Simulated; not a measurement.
# NaO3Fe2, PBE: a self-consistent calculation at fixed positions

Program: an electronic-structure code (development build), plane waves with its own PAW datasets. The cell matches entry 1529899 of the Crystallography Open Database, at 1.004 times its volume per atom.

## Input

Lengths are in Å, energies in eV and positions fractional. Keys for the starting density, mixing and convergence are left out.

```yaml
crystal:
  lattice:
    - [3.050854, 0.0, 0.0]
    - [-1.525427, 2.642118, 0.0]
    - [0.0, 0.0, 7.787838]
  atoms:
    - { symbol: Na, position: [0.0, 0.0, 0.5] }
    - { symbol: O, position: [0.33333, 0.66667, 0.665] }
    - { symbol: O, position: [0.66667, 0.33333, 0.335] }
    - { symbol: O, position: [0.0, 0.0, 0.0] }
    - { symbol: Fe, position: [0.33333, 0.66667, 0.1647] }
    - { symbol: Fe, position: [0.66667, 0.33333, 0.8353] }
kpoints:
  mp_grid: { grid: [7, 7, 3], shift: [0.0, 0.0, 0.0] }
magnetization:
  spin_polarized: false
scf:
  occupations: { method: fermi_dirac }
  lower_state_search: "off"
hamiltonian:
  pseudopotentials: { kind: paw }
  xc: pbe
basis:
  ecutwfc: 420
```

## Result

- Free energy: -12145.9721 eV per cell, -2024.3287 eV per atom (its zero depends on the PAW datasets)
- Energy extrapolated to zero smearing: -12145.8137 eV per cell
- Valence electrons: 59
- k-points at the start of the run: 20
- Spin: not polarised

Electrons near each atom are the smooth valence density's integral over a sphere (radii in Å: Na 1.40, O 0.95, Fe 1.40). The spheres may overlap, only waves up to 11 Å⁻¹ are summed, and the values aren't ionic charges.

| Atom | Electrons |
|---|---|
| Na 1 | 8.91 |
| O 2 | 5.54 |
| O 3 | 5.54 |
| O 4 | 5.61 |
| Fe 5 | 15.41 |
| Fe 6 | 15.41 |

Long-wave Fourier components of the smooth valence density, as its integral over the cell times exp(-iG·r), in electrons:

| h k l | d, Å | Re | Im |
|---|---|---|---|
| 0 0 1 | 7.788 | 6.70 | 0.00 |
| 0 0 2 | 3.894 | -4.80 | 0.00 |
| 1 0 0 | 2.642 | -4.23 | 0.00 |
| 1 -1 0 | 2.642 | -4.23 | 0.00 |
| 0 1 0 | 2.642 | -4.23 | 0.00 |
| 0 0 3 | 2.596 | -15.1 | 0.00 |
| 1 0 1 | 2.502 | -14.9 | 0.00 |
| 1 0 -1 | 2.502 | 3.81 | 0.00 |
| 1 -1 1 | 2.502 | 3.81 | 0.00 |
| 1 -1 -1 | 2.502 | -14.9 | 0.00 |
| 0 1 1 | 2.502 | 3.81 | 0.00 |
| 0 1 -1 | 2.502 | -14.9 | 0.00 |
| 1 0 2 | 2.186 | -3.99 | 0.00 |
| 1 0 -2 | 2.186 | 33.9 | 0.00 |

This state isn't known to be the ground state.
